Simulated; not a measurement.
# F2Ba2O2Ag, PBE: a self-consistent calculation at fixed positions

Program: an electronic-structure code (development build), plane waves with its own PAW datasets. The cell is a known structure type with other elements put in, then strained and with its atoms displaced. It was generated, and needn't be a real material.

## Input

Lengths are in Å, energies in eV and positions fractional. Keys for the starting density, mixing and convergence are left out.

```yaml
crystal:
  lattice:
    - [0.002472, 4.252814, 0.001172]
    - [4.247972, 0.002472, -0.000188]
    - [2.125541, 2.125654, -7.170738]
  atoms:
    - { symbol: F, position: [0.752595, 0.253708, 0.497152] }
    - { symbol: F, position: [0.251552, 0.751927, 0.500234] }
    - { symbol: Ba, position: [0.366507, 0.358724, 0.269665] }
    - { symbol: Ba, position: [0.630211, 0.641107, 0.735469] }
    - { symbol: O, position: [0.501186, 0.003293, 0.00279] }
    - { symbol: O, position: [0.005122, 0.501057, 0.997118] }
    - { symbol: Ag, position: [0.006011, 0.007677, 0.000941] }
kpoints:
  mp_grid: { grid: [5, 5, 3], shift: [0.0, 0.0, 0.0] }
magnetization:
  spin_polarized: false
scf:
  occupations: { method: cold, width: 0.0506 }
  lower_state_search: "off"
hamiltonian:
  pseudopotentials: { kind: paw }
  xc: pbe
basis:
  ecutwfc: 420
```

## Result

- Free energy: -22248.0056 eV per cell, -3178.2865 eV per atom (its zero depends on the PAW datasets)
- Energy extrapolated to zero smearing: -22248.0055 eV per cell
- Valence electrons: 65
- k-points at the start of the run: 38
- Spin: not polarised

Electrons near each atom are the smooth valence density's integral over a sphere (radii in Å: F 0.96, Ba 1.40, O 0.95, Ag 1.40). The spheres may overlap, only waves up to 11 Å⁻¹ are summed, and the values aren't ionic charges.

| Atom | Electrons |
|---|---|
| F 1 | 6.70 |
| F 2 | 6.70 |
| Ba 3 | 7.38 |
| Ba 4 | 7.37 |
| O 5 | 5.59 |
| O 6 | 5.59 |
| Ag 7 | 18.21 |

Long-wave Fourier components of the smooth valence density, as its integral over the cell times exp(-iG·r), in electrons:

| h k l | d, Å | Re | Im |
|---|---|---|---|
| 0 0 1 | 7.171 | 13.8 | -0.19 |
| 1 0 0 | 4.078 | 7.62 | -0.77 |
| 1 0 1 | 4.077 | 7.82 | -0.55 |
| 0 1 1 | 4.073 | 7.22 | -0.95 |
| 0 1 0 | 4.073 | 7.97 | -0.79 |
| 0 0 2 | 3.586 | 27.2 | 0.33 |
| 1 0 -1 | 3.178 | 19.1 | -0.54 |
| 1 0 2 | 3.177 | 19.1 | -0.56 |
| 0 1 2 | 3.176 | 19.2 | -1.37 |
| 0 1 -1 | 3.175 | 19.6 | -0.35 |
| 1 1 1 | 3.007 | -0.72 | -0.64 |
| 1 -1 0 | 3.004 | -0.70 | 0.20 |
| 1 1 0 | 2.774 | 13.0 | -1.06 |
| 1 1 2 | 2.773 | 13.5 | -1.02 |

This state isn't known to be the ground state.
